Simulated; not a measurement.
# Yb4Zn4Pt4, revPBE: a self-consistent calculation at fixed positions

Program: an electronic-structure code (development build), plane waves with its own PAW datasets. The cell is a known structure type with other elements put in, then strained and with its atoms displaced. It was generated, and needn't be a real material.

## Input

Lengths are in Å, energies in eV and positions fractional. Keys for the starting density, mixing and convergence are left out.

```yaml
crystal:
  lattice:
    - [6.717478, 0.036583, 0.01239]
    - [0.021647, 3.984625, -0.025678]
    - [0.014832, -0.051944, 8.048732]
  atoms:
    - { symbol: Yb, position: [0.032158, 0.272412, 0.669751] }
    - { symbol: Yb, position: [0.434173, 0.782906, 0.168942] }
    - { symbol: Yb, position: [0.541184, 0.235214, 0.815198] }
    - { symbol: Yb, position: [0.94075, 0.78713, 0.31968] }
    - { symbol: Zn, position: [0.135741, 0.275679, 0.092566] }
    - { symbol: Zn, position: [0.380231, 0.736613, 0.539767] }
    - { symbol: Zn, position: [0.602514, 0.263443, 0.429502] }
    - { symbol: Zn, position: [0.855723, 0.754812, 0.919804] }
    - { symbol: Pt, position: [0.245265, 0.23689, 0.352097] }
    - { symbol: Pt, position: [0.259604, 0.826722, 0.878022] }
    - { symbol: Pt, position: [0.771402, 0.227873, 0.153062] }
    - { symbol: Pt, position: [0.769279, 0.730793, 0.641019] }
kpoints:
  mp_grid: { grid: [3, 5, 3], shift: [0.5, 0.5, 0.0] }
magnetization:
  spin_polarized: false
scf:
  occupations: { method: fermi_dirac }
  lower_state_search: "off"
hamiltonian:
  pseudopotentials: { kind: paw }
  xc: revpbe
basis:
  ecutwfc: 420
```

## Result

- Free energy: -118644.1282 eV per cell, -9887.0107 eV per atom (its zero depends on the PAW datasets)
- Energy extrapolated to zero smearing: -118643.8956 eV per cell
- Valence electrons: 216
- k-points at the start of the run: 23
- Spin: not polarised

Electrons near each atom are the smooth valence density's integral over a sphere (radii in Å: Yb 1.40, Zn 1.40, Pt 1.40). The spheres may overlap, only waves up to 11 Å⁻¹ are summed, and the values aren't ionic charges.

| Atom | Electrons |
|---|---|
| Yb 1 | 22.26 |
| Yb 2 | 22.32 |
| Yb 3 | 22.26 |
| Yb 4 | 22.37 |
| Zn 5 | 11.84 |
| Zn 6 | 11.40 |
| Zn 7 | 11.56 |
| Zn 8 | 11.55 |
| Pt 9 | 17.38 |
| Pt 10 | 17.16 |
| Pt 11 | 17.23 |
| Pt 12 | 17.29 |

Long-wave Fourier components of the smooth valence density, as its integral over the cell times exp(-iG·r), in electrons:

| h k l | d, Å | Re | Im |
|---|---|---|---|
| 0 0 1 | 8.048 | -1.26 | -5.07 |
| 1 0 0 | 6.717 | 1.46 | -0.39 |
| 1 0 1 | 5.167 | -16.2 | -5.74 |
| 1 0 -1 | 5.147 | -3.22 | -2.29 |
| 0 0 2 | 4.024 | -32.5 | -1.07 |
| 0 1 0 | 3.984 | 12.2 | -1.96 |
| 0 1 -1 | 3.589 | -2.16 | 9.05 |
| 0 1 1 | 3.552 | 18.1 | -3.00 |
| 1 0 2 | 3.458 | 4.72 | -13.5 |
| 1 0 -2 | 3.446 | -16.0 | 1.18 |
| 1 1 0 | 3.443 | -5.43 | -4.96 |
| 1 -1 0 | 3.410 | -1.47 | -3.34 |
| 2 0 0 | 3.359 | 8.55 | 16.3 |
| 1 1 -1 | 3.176 | 9.16 | 2.26 |

This state isn't known to be the ground state.
